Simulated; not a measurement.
# Pu2O2Cl2, a composed functional: a self-consistent calculation at fixed positions

Program: an electronic-structure code (development build), plane waves with its own PAW datasets. The cell is a known structure type with other elements put in, at an estimated volume. It was generated, and needn't be a real material.

## Input

Lengths are in Å, energies in eV and positions fractional. Keys for the starting density, mixing and convergence are left out.

```yaml
crystal:
  lattice:
    - [3.68972, 0.0, 0.0]
    - [0.0, 3.68972, 0.0]
    - [0.0, 0.0, 8.369876]
  atoms:
    - { symbol: Pu, position: [0.0, 0.5, 0.13] }
    - { symbol: Pu, position: [0.5, 0.0, 0.87] }
    - { symbol: O, position: [0.0, 0.0, 0.0] }
    - { symbol: O, position: [0.5, 0.5, 0.0] }
    - { symbol: Cl, position: [0.0, 0.5, 0.67] }
    - { symbol: Cl, position: [0.5, 0.0, 0.33] }
kpoints:
  mp_grid: { grid: [3, 3, 1], shift: [0, 0, 0] }
magnetization:
  spin_polarized: false
scf:
  occupations: { method: gaussian, width: 0.0216 }
hamiltonian:
  pseudopotentials: { kind: paw }
  xc:
    exchange: hjs_pbesol
    correlation: pbesol
    exx: { coeff: 0.248, omega: 0.173 }
basis:
  ecutwfc: 420
```

## Result

The hybrid ran on the mesh above. Its free energy and density were then corrected to a 5×5×2 mesh, by adding the change that a PBEsol run showed between the two meshes.

- Free energy: -33114.8145 eV per cell, -5519.1357 eV per atom (its zero depends on the PAW datasets)
- Valence electrons: 58
- Spin: not polarised

Electrons near each atom are the smooth valence density's integral over a sphere (radii in Å: Pu 1.40, O 0.95, Cl 1.28). The spheres may overlap, only waves up to 11 Å⁻¹ are summed, and the values aren't ionic charges.

| Atom | Electrons |
|---|---|
| Pu 1 | 13.63 |
| Pu 2 | 13.61 |
| O 3 | 5.97 |
| O 4 | 5.97 |
| Cl 5 | 6.21 |
| Cl 6 | 6.21 |

Long-wave Fourier components of the smooth valence density, as the integral over the cell of the density times exp(-iG·r), in electrons:

| h k l | d, Å | Re | Im |
|---|---|---|---|
| 0 0 1 | 8.370 | 24.8 | 0.02 |
| 0 0 2 | 4.185 | 3.95 | 0.00 |
| 1 0 0 | 3.690 | 0.02 | 0.04 |
| 0 1 1 | 3.376 | 0.00 | 5.24 |
| 0 1 -1 | 3.376 | 0.00 | -5.24 |
| 1 0 1 | 3.376 | -0.02 | -5.19 |
| 1 0 -1 | 3.376 | 0.03 | 5.24 |
| 0 0 3 | 2.790 | 4.33 | -0.03 |
| 0 1 2 | 2.768 | 0.00 | 18.6 |
| 0 1 -2 | 2.768 | -0.01 | -18.6 |
| 1 0 2 | 2.768 | -0.04 | -18.6 |
| 1 0 -2 | 2.768 | 0.03 | 18.6 |
| 1 1 0 | 2.609 | -9.58 | 0.03 |
| 1 -1 0 | 2.609 | -9.63 | 0.05 |

This state isn't known to be the ground state.
